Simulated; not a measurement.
# K3ZnAu2Sb2, PBE0: a self-consistent calculation at fixed positions

Program: an electronic-structure code (development build), plane waves with its own PAW datasets. The cell is a crystal's, with a point defect. It was generated, and needn't be a real material.

## Input

Lengths are in Å, energies in eV and positions fractional. Keys for the starting density, mixing and convergence are left out.

```yaml
crystal:
  lattice:
    - [6.200775, 0.000877, -0.000722]
    - [-3.099628, 5.375054, 0.002054]
    - [-3.10097, 1.793655, 7.1825]
  atoms:
    - { symbol: K, position: [0.493846, 0.474125, 0.546525] }
    - { symbol: Zn, position: [0.471458, 0.018968, 0.955549] }
    - { symbol: Au, position: [0.015418, 0.530085, 0.977793] }
    - { symbol: Au, position: [0.530031, 0.498888, 0.061445] }
    - { symbol: Sb, position: [0.215102, 0.77845, 0.713463] }
    - { symbol: Sb, position: [0.733387, 0.227332, 0.243361] }
    - { symbol: K, position: [0.068497, 0.970742, 0.217557] }
    - { symbol: K, position: [0.908351, 0.069678, 0.77187] }
kpoints:
  mp_grid: { grid: [2, 2, 2], shift: [0, 0, 0] }
magnetization:
  spin_polarized: false
scf:
  occupations: { method: fermi_dirac }
hamiltonian:
  pseudopotentials: { kind: paw }
  xc: pbe0
basis:
  ecutwfc: 420
```

## Result

The hybrid ran on the mesh above. Its free energy and density were then corrected to a 4×4×3 mesh, by adding the change that a PBE run showed between the two meshes.

- Free energy: -47211.8934 eV per cell, -5901.4867 eV per atom (its zero depends on the PAW datasets)
- Valence electrons: 107
- k-points at the start of the run: 8
- Spin: not polarised

Electrons near each atom are the smooth valence density's integral over a sphere (radii in Å: K 1.40, Zn 1.40, Au 1.40, Sb 1.40). The spheres may overlap, only waves up to 11 Å⁻¹ are summed, and the values aren't ionic charges.

| Atom | Electrons |
|---|---|
| K 1 | 7.81 |
| Zn 2 | 11.23 |
| Au 3 | 17.95 |
| Au 4 | 18.00 |
| Sb 5 | 13.31 |
| Sb 6 | 13.39 |
| K 7 | 7.88 |
| K 8 | 7.86 |

Long-wave Fourier components of the smooth valence density, as its integral over the cell times exp(-iG·r), in electrons:

| h k l | d, Å | Re | Im |
|---|---|---|---|
| 0 0 1 | 7.182 | 36.7 | 0.92 |
| 0 1 0 | 5.215 | -11.1 | -1.19 |
| 1 0 0 | 5.213 | -3.42 | 0.45 |
| 1 -1 -1 | 5.212 | -9.21 | 4.29 |
| 0 1 1 | 4.811 | -30.7 | 3.89 |
| 1 0 -1 | 4.807 | -19.3 | -3.76 |
| 1 -1 0 | 4.806 | -17.0 | -10.7 |
| 1 -1 -2 | 3.804 | 10.5 | 12.7 |
| 1 0 1 | 3.804 | 15.6 | 8.26 |
| 0 1 -1 | 3.804 | 6.45 | -4.78 |
| 0 0 2 | 3.591 | 4.77 | -10.1 |
| 0 1 2 | 3.363 | -27.1 | 14.4 |
| 1 0 -2 | 3.361 | -16.1 | -12.1 |
| 1 -1 1 | 3.360 | -14.9 | -12.4 |

This state isn't known to be the ground state.
